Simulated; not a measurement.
# La2FeGe6, r2SCAN: a self-consistent calculation at fixed positions

Program: an electronic-structure code (development build), plane waves with its own PAW datasets. The cell is a crystal's, with a point defect. It was generated, and needn't be a real material.

## Input

Lengths are in Å, energies in eV and positions fractional. Keys for the starting density, mixing and convergence are left out.

```yaml
crystal:
  lattice:
    - [-2.222971, 2.216754, 4.975698]
    - [4.448792, 0.001913, 0.00041]
    - [2.226796, 6.583329, -4.944719]
  atoms:
    - { symbol: La, position: [0.989467, 0.002856, 0.990553] }
    - { symbol: La, position: [0.50267, 0.996774, 0.49302] }
    - { symbol: Fe, position: [0.994851, 0.658502, 0.666527] }
    - { symbol: Ge, position: [0.151119, 0.442579, 0.279879] }
    - { symbol: Ge, position: [0.654561, 0.437825, 0.78079] }
    - { symbol: Ge, position: [0.136413, 0.263955, 0.623456] }
    - { symbol: Ge, position: [0.625892, 0.245505, 0.124082] }
    - { symbol: Ge, position: [0.369458, 0.760222, 0.861185] }
    - { symbol: Ge, position: [0.884348, 0.751773, 0.364699] }
kpoints:
  mp_grid: { grid: [4, 5, 3], shift: [0.0, 0.5, 0.5] }
magnetization:
  spin_polarized: false
scf:
  occupations: { method: fermi_dirac }
  lower_state_search: "off"
hamiltonian:
  pseudopotentials: { kind: paw }
  xc: r2scan
basis:
  ecutwfc: 500
```

## Result

- Free energy: -42836.0428 eV per cell, -4759.5603 eV per atom (its zero depends on the PAW datasets)
- Energy extrapolated to zero smearing: -42835.9730 eV per cell
- Valence electrons: 122
- k-points at the start of the run: 31
- Spin: not polarised

Electrons near each atom are the smooth valence density's integral over a sphere (radii in Å: La 1.40, Fe 1.40, Ge 1.40). The spheres may overlap, only waves up to 11 Å⁻¹ are summed, and the values aren't ionic charges.

| Atom | Electrons |
|---|---|
| La 1 | 8.21 |
| La 2 | 8.21 |
| Fe 3 | 16.07 |
| Ge 4 | 12.81 |
| Ge 5 | 13.04 |
| Ge 6 | 13.02 |
| Ge 7 | 12.74 |
| Ge 8 | 12.94 |
| Ge 9 | 12.89 |

Long-wave Fourier components of the smooth valence density, as its integral over the cell times exp(-iG·r), in electrons:

| h k l | d, Å | Re | Im |
|---|---|---|---|
| 0 0 1 | 8.025 | -7.81 | 13.5 |
| 1 0 0 | 5.310 | 14.7 | -0.12 |
| 1 0 -1 | 4.968 | -23.2 | 7.60 |
| 0 1 0 | 4.061 | -15.9 | 3.08 |
| 1 -1 -1 | 4.060 | -14.1 | 2.11 |
| 1 0 1 | 4.034 | -13.5 | 3.21 |
| 0 0 2 | 4.013 | -18.6 | -2.32 |
| 0 1 1 | 3.897 | -4.58 | -12.4 |
| 1 -1 0 | 3.894 | -8.82 | -11.4 |
| 1 0 -2 | 3.613 | -6.56 | 10.0 |
| 1 -1 -2 | 3.401 | 11.7 | 0.96 |
| 0 1 -1 | 3.400 | 13.3 | 0.41 |
| 0 1 2 | 3.130 | 0.48 | -0.55 |
| 1 -1 1 | 3.127 | 0.47 | -0.69 |

This state isn't known to be the ground state.
